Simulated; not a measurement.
# Ga2CdS4, PBE: a self-consistent calculation at fixed positions

Program: an electronic-structure code (development build), plane waves with its own PAW datasets. The cell is strained, with displaced atoms. It was generated, and needn't be a real material.

## Input

Lengths are in Å, energies in eV and positions fractional. Keys for the starting density, mixing and convergence are left out.

```yaml
crystal:
  lattice:
    - [0.023381, 5.590624, -0.025458]
    - [5.487122, 0.023381, -0.016932]
    - [2.770547, 2.83, -5.195777]
  atoms:
    - { symbol: Ga, position: [0.500411, 0.499022, 0.01918] }
    - { symbol: Ga, position: [0.726999, 0.233906, 0.516737] }
    - { symbol: Cd, position: [0.957889, 0.970205, 0.02295] }
    - { symbol: S, position: [0.40904, 0.439026, 0.705696] }
    - { symbol: S, position: [0.58506, 0.094792, 0.282977] }
    - { symbol: S, position: [0.881653, 0.88952, 0.688412] }
    - { symbol: S, position: [0.167062, 0.62378, 0.255594] }
kpoints:
  mp_grid: { grid: [4, 4, 4], shift: [0.5, 0.5, 0.0] }
magnetization:
  spin_polarized: false
scf:
  occupations: { method: fermi_dirac }
  lower_state_search: "off"
hamiltonian:
  pseudopotentials: { kind: paw }
  xc: pbe
basis:
  ecutwfc: 420
```

## Result

- Free energy: -19432.6963 eV per cell, -2776.0995 eV per atom (its zero depends on the PAW datasets)
- Energy extrapolated to zero smearing: -19432.6963 eV per cell
- Valence electrons: 70
- k-points at the start of the run: 32
- Spin: not polarised

Electrons near each atom are the smooth valence density's integral over a sphere (radii in Å: Ga 1.40, Cd 1.40, S 1.32). The spheres may overlap, only waves up to 11 Å⁻¹ are summed, and the values aren't ionic charges.

| Atom | Electrons |
|---|---|
| Ga 1 | 12.21 |
| Ga 2 | 12.27 |
| Cd 3 | 18.77 |
| S 4 | 5.28 |
| S 5 | 5.38 |
| S 6 | 5.41 |
| S 7 | 5.37 |

Long-wave Fourier components of the smooth valence density, as the integral over the cell of the density times exp(-iG·r), in electrons:

| h k l | d, Å | Re | Im |
|---|---|---|---|
| 0 0 1 | 5.174 | 12.8 | -2.99 |
| 1 0 1 | 4.937 | 4.65 | -7.45 |
| 1 0 0 | 4.900 | 1.65 | 14.2 |
| 0 1 1 | 4.860 | 4.86 | 11.4 |
| 0 1 0 | 4.836 | 6.47 | -6.01 |
| 1 1 1 | 3.932 | 14.9 | 2.18 |
| 1 -1 0 | 3.900 | 15.5 | 2.34 |
| 1 1 2 | 3.147 | 32.6 | -10.3 |
| 1 -1 1 | 3.117 | 30.8 | 7.95 |
| 1 1 0 | 3.115 | 32.0 | 18.7 |
| 1 -1 -1 | 3.111 | 30.5 | -5.53 |
| 1 0 2 | 2.947 | 6.55 | 10.6 |
| 0 1 2 | 2.928 | 5.07 | -8.21 |
| 1 0 -1 | 2.924 | 7.04 | -5.33 |

This state isn't known to be the ground state.
